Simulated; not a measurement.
# Cu4Tm3Ge4, a composed functional: a self-consistent calculation at fixed positions

Program: an electronic-structure code (development build), plane waves with its own PAW datasets. The cell is a slab in vacuum. It was generated, and needn't be a real material.

## Input

Lengths are in Å, energies in eV and positions fractional. Keys for the starting density, mixing and convergence are left out.

```yaml
crystal:
  lattice:
    - [7.636312, 0.0, 0.0]
    - [-3.155633, -5.975912, 0.0]
    - [0.0, 0.0, 20.61623588]
  atoms:
    - { symbol: Cu, position: [0.61065, 0.0578, 0.51058414] }
    - { symbol: Cu, position: [0.199993, 0.788901, 0.58094434] }
    - { symbol: Cu, position: [0.546393, 0.464825, 0.50229264] }
    - { symbol: Cu, position: [0.183752, 0.394929, 0.56964426] }
    - { symbol: Tm, position: [0.210878, 0.142392, 0.47693773] }
    - { symbol: Tm, position: [0.752431, 0.870919, 0.41229641] }
    - { symbol: Ge, position: [0.86629, 0.640005, 0.54204941] }
    - { symbol: Ge, position: [0.864283, 0.071337, 0.53452798] }
    - { symbol: Ge, position: [0.348542, 0.67492, 0.49723198] }
    - { symbol: Ge, position: [0.383164, 0.150543, 0.58770359] }
    - { symbol: Tm, position: [0.981203, 0.477468, 0.4586805] }
kpoints:
  mp_grid: { grid: [3, 3, 1], shift: [0.5, 0.0, 0.0] }
magnetization:
  spin_polarized: false
scf:
  occupations: { method: fermi_dirac, width: 0.0115 }
  lower_state_search: "off"
hamiltonian:
  pseudopotentials: { kind: paw }
  xc: { exchange: { pbe: 0.36, b88: 0.64 }, correlation: lyp }
efield:
  axis: 3
  dipole_correction: true
basis:
  ecutwfc: 420
```

## Result

- Free energy: -82491.8613 eV per cell, -7499.2601 eV per atom (its zero depends on the PAW datasets)
- Energy extrapolated to zero smearing: -82491.8508 eV per cell
- Valence electrons: 201
- k-points at the start of the run: 5
- Spin: not polarised

Electrons near each atom are the smooth valence density's integral over a sphere (radii in Å: Cu 1.40, Tm 1.40, Ge 1.40). The spheres may overlap, only waves up to 11 Å⁻¹ are summed, and the values aren't ionic charges.

| Atom | Electrons |
|---|---|
| Cu 1 | 19.00 |
| Cu 2 | 18.72 |
| Cu 3 | 18.69 |
| Cu 4 | 18.62 |
| Tm 5 | 21.15 |
| Tm 6 | 20.89 |
| Ge 7 | 13.03 |
| Ge 8 | 13.50 |
| Ge 9 | 13.24 |
| Ge 10 | 13.03 |
| Tm 11 | 21.14 |

Long-wave Fourier components of the smooth valence density, as the integral over the cell of the density times exp(-iG·r), in electrons:

| h k l | d, Å | Re | Im |
|---|---|---|---|
| 0 0 1 | 20.616 | -188 | 11.4 |
| 0 0 2 | 10.308 | 152 | -20.2 |
| 0 0 3 | 6.872 | -105 | 24.1 |
| 1 0 0 | 6.753 | 8.11 | -13.5 |
| 1 0 1 | 6.417 | 15.7 | 9.60 |
| 1 0 -1 | 6.417 | -29.2 | 14.4 |
| 1 -1 0 | 6.110 | 2.01 | 9.07 |
| 0 1 0 | 5.976 | 1.18 | -2.67 |
| 1 -1 1 | 5.858 | 9.05 | -18.2 |
| 1 -1 -1 | 5.858 | -11.9 | 0.96 |
| 0 1 1 | 5.740 | 6.19 | 1.76 |
| 0 1 -1 | 5.740 | -4.75 | 6.98 |
| 1 0 2 | 5.649 | -33.9 | -3.56 |
| 1 0 -2 | 5.649 | 39.5 | -12.0 |

This state isn't known to be the ground state. Spin polarisation was switched off, and a magnetic state may lie much lower.
